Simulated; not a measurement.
# TiS2NaO8, r2SCAN: a self-consistent calculation at fixed positions

Program: an electronic-structure code (development build), plane waves with its own PAW datasets. The cell is a known structure type with other elements put in, at an estimated volume. It was generated, and needn't be a real material.

## Input

Lengths are in Å, energies in eV and positions fractional. Keys for the starting density, mixing and convergence are left out.

```yaml
crystal:
  lattice:
    - [4.07423562, 2.62132843, 0.0]
    - [4.07423562, -2.62132843, 0.0]
    - [0.23655972, 0.0, -7.24543336]
  atoms:
    - { symbol: Ti, position: [0.0, 0.0, 0.0] }
    - { symbol: S, position: [0.3619, 0.3619, 0.7784] }
    - { symbol: S, position: [0.6381, 0.6381, 0.2216] }
    - { symbol: Na, position: [0.0, 0.0, 0.5] }
    - { symbol: O, position: [0.2401, 0.2401, 0.9378] }
    - { symbol: O, position: [0.7599, 0.7599, 0.0622] }
    - { symbol: O, position: [0.2886, 0.2886, 0.5979] }
    - { symbol: O, position: [0.7114, 0.7114, 0.4021] }
    - { symbol: O, position: [0.7028, 0.236, 0.7974] }
    - { symbol: O, position: [0.764, 0.2972, 0.2026] }
    - { symbol: O, position: [0.2972, 0.764, 0.2026] }
    - { symbol: O, position: [0.236, 0.7028, 0.7974] }
kpoints:
  mp_grid: { grid: [4, 4, 3], shift: [0.0, 0.0, 0.0] }
magnetization:
  spin_polarized: false
scf:
  occupations: { method: fermi_dirac }
  lower_state_search: "off"
hamiltonian:
  pseudopotentials: { kind: paw }
  xc: r2scan
basis:
  ecutwfc: 500
```

## Result

- Free energy: -10355.7701 eV per cell, -862.9808 eV per atom (its zero depends on the PAW datasets)
- Energy extrapolated to zero smearing: -10355.6750 eV per cell
- Valence electrons: 81
- k-points at the start of the run: 17
- Spin: not polarised

Electrons near each atom are the smooth valence density's integral over a sphere (radii in Å: Ti 1.40, S 1.32, Na 1.40, O 0.95). The spheres may overlap, only waves up to 11 Å⁻¹ are summed, and the values aren't ionic charges.

| Atom | Electrons |
|---|---|
| Ti 1 | 11.33 |
| S 2 | 9.79 |
| S 3 | 9.79 |
| Na 4 | 8.18 |
| O 5 | 5.99 |
| O 6 | 5.99 |
| O 7 | 5.95 |
| O 8 | 5.95 |
| O 9 | 5.96 |
| O 10 | 5.96 |
| O 11 | 5.96 |
| O 12 | 5.96 |

Long-wave Fourier components of the smooth valence density, as its integral over the cell times exp(-iG·r), in electrons:

| h k l | d, Å | Re | Im |
|---|---|---|---|
| 0 0 1 | 7.245 | 12.0 | 0.00 |
| 0 1 0 | 4.408 | 7.79 | 0.00 |
| 1 0 0 | 4.408 | 7.79 | 0.00 |
| 1 1 0 | 4.072 | 14.6 | 0.00 |
| 0 1 1 | 3.796 | 16.9 | 0.00 |
| 1 0 1 | 3.796 | 16.9 | 0.00 |
| 0 1 -1 | 3.737 | -12.0 | 0.00 |
| 1 0 -1 | 3.737 | -12.0 | 0.00 |
| 0 0 2 | 3.623 | 3.71 | 0.00 |
| 1 1 1 | 3.600 | -10.5 | 0.00 |
| 1 1 -1 | 3.501 | 18.7 | 0.00 |
| 0 1 2 | 2.823 | 16.2 | 0.00 |
| 1 0 2 | 2.823 | 16.2 | 0.00 |
| 0 1 -2 | 2.775 | 17.3 | 0.00 |

This state isn't known to be the ground state.
